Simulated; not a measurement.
# Ba2Ti2O6, r2SCAN: a self-consistent calculation at fixed positions

Program: an electronic-structure code (development build), plane waves with its own PAW datasets. The cell matches entry 9014230 of the Crystallography Open Database, at 1.015 times its volume per atom.

## Input

Lengths are in Å, energies in eV and positions fractional. Keys for the starting density, mixing and convergence are left out.

```yaml
crystal:
  lattice:
    - [4.03529009, 0.01120696, 4.02402282]
    - [0.01123711, 4.02403287, 0.0]
    - [4.01281586, -0.01120696, -4.02402282]
  atoms:
    - { symbol: Ba, position: [0.0, 0.0, 0.0] }
    - { symbol: Ba, position: [0.5, 0.0, 0.5] }
    - { symbol: Ti, position: [0.488, 0.488, 0.0] }
    - { symbol: Ti, position: [0.988, 0.488, 0.5] }
    - { symbol: O, position: [0.26555, 0.5116, 0.24605] }
    - { symbol: O, position: [0.76555, 0.5116, 0.74605] }
    - { symbol: O, position: [0.26555, 0.5116, 0.75395] }
    - { symbol: O, position: [0.76555, 0.5116, 0.25395] }
    - { symbol: O, position: [0.0116, 0.0195, 0.5] }
    - { symbol: O, position: [0.5116, 0.0195, 0.0] }
kpoints:
  mp_grid: { grid: [3, 5, 3], shift: [0.0, 0.0, 0.0] }
magnetization:
  spin_polarized: false
scf:
  occupations: { method: fermi_dirac }
hamiltonian:
  pseudopotentials: { kind: paw }
  xc: r2scan
basis:
  ecutwfc: 500
```

## Result

- Free energy: -20367.6660 eV per cell, -2036.7666 eV per atom (its zero depends on the PAW datasets)
- Energy extrapolated to zero smearing: -20367.6660 eV per cell
- Valence electrons: 80
- k-points at the start of the run: 16
- Spin: not polarised

Electrons near each atom are the smooth valence density's integral over a sphere (radii in Å: Ba 1.40, Ti 1.40, O 0.95). The spheres may overlap, only waves up to 11 Å⁻¹ are summed, and the values aren't ionic charges.

| Atom | Electrons |
|---|---|
| Ba 1 | 7.43 |
| Ba 2 | 7.43 |
| Ti 3 | 11.78 |
| Ti 4 | 11.78 |
| O 5 | 5.74 |
| O 6 | 5.74 |
| O 7 | 5.74 |
| O 8 | 5.74 |
| O 9 | 5.74 |
| O 10 | 5.74 |

Long-wave Fourier components of the smooth valence density, as its integral over the cell times exp(-iG·r), in electrons:

| h k l | d, Å | Re | Im |
|---|---|---|---|
| 1 0 1 | 4.024 | -17.1 | -1.10 |
| 1 0 -1 | 4.024 | -17.1 | -1.10 |
| 0 1 0 | 4.024 | -17.1 | -1.10 |
| 2 0 0 | 2.849 | 11.2 | 4.30 |
| 1 1 1 | 2.849 | 11.2 | 4.30 |
| 1 1 -1 | 2.849 | 11.2 | 4.30 |
| 0 0 2 | 2.841 | 11.0 | 0.00 |
| 1 -1 1 | 2.841 | 11.0 | 0.00 |
| 1 -1 -1 | 2.841 | 11.0 | 0.00 |
| 2 1 0 | 2.330 | 13.9 | -8.55 |
| 0 1 2 | 2.321 | 14.2 | -2.86 |
| 0 1 -2 | 2.321 | 14.2 | -2.86 |
| 2 -1 0 | 2.321 | 14.2 | -2.86 |
| 2 0 2 | 2.012 | 29.5 | -1.90 |

This state isn't known to be the ground state.
